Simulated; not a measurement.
# ScSe, r2SCAN: a self-consistent calculation at fixed positions

Program: an electronic-structure code (development build), plane waves with its own PAW datasets. The cell is a known structure type with other elements put in, then strained and with its atoms displaced. It was generated, and needn't be a real material.

## Input

Lengths are in Å, energies in eV and positions fractional. Keys for the starting density, mixing and convergence are left out.

```yaml
crystal:
  lattice:
    - [0.001115, 2.690324, 2.694012]
    - [2.69192, 0.003316, 2.691811]
    - [2.697884, 2.694088, -0.002649]
  atoms:
    - { symbol: Sc, position: [0.515506, 0.458285, 0.504711] }
    - { symbol: Se, position: [0.986757, 0.984535, 0.039731] }
kpoints:
  mp_grid: { grid: [6, 6, 6], shift: [0.5, 0.0, 0.0] }
magnetization:
  spin_polarized: false
scf:
  occupations: { method: fermi_dirac }
  lower_state_search: "off"
hamiltonian:
  pseudopotentials: { kind: paw }
  xc: r2scan
basis:
  ecutwfc: 500
```

## Result

- Free energy: -7622.2475 eV per cell, -3811.1237 eV per atom (its zero depends on the PAW datasets)
- Energy extrapolated to zero smearing: -7622.2308 eV per cell
- Valence electrons: 27
- k-points at the start of the run: 108
- Spin: not polarised

Electrons near each atom are the smooth valence density's integral over a sphere (radii in Å: Sc 1.40, Se 1.40). The spheres may overlap, only waves up to 11 Å⁻¹ are summed, and the values aren't ionic charges.

| Atom | Electrons |
|---|---|
| Sc 1 | 9.67 |
| Se 2 | 15.39 |

Long-wave Fourier components of the smooth valence density, as the integral over the cell of the density times exp(-iG·r), in electrons:

| h k l | d, Å | Re | Im |
|---|---|---|---|
| 0 0 1 | 3.114 | 4.34 | -2.60 |
| 1 1 1 | 3.110 | 4.72 | -1.68 |
| 1 0 0 | 3.109 | 4.68 | 1.59 |
| 0 1 0 | 3.105 | 4.86 | -0.62 |
| 0 1 1 | 2.694 | 15.6 | -0.20 |
| 1 1 0 | 2.694 | 15.6 | 2.76 |
| 1 0 1 | 2.691 | 15.7 | -2.40 |
| 1 0 -1 | 1.907 | 10.8 | 2.17 |
| 1 1 2 | 1.906 | 10.8 | -1.93 |
| 0 1 -1 | 1.904 | 10.6 | 3.61 |
| 2 1 1 | 1.904 | 11.2 | 0.24 |
| 1 2 1 | 1.903 | 10.9 | 1.66 |
| 1 -1 0 | 1.901 | 10.9 | -1.43 |
| 0 1 2 | 1.627 | 2.82 | -2.97 |

This state isn't known to be the ground state.
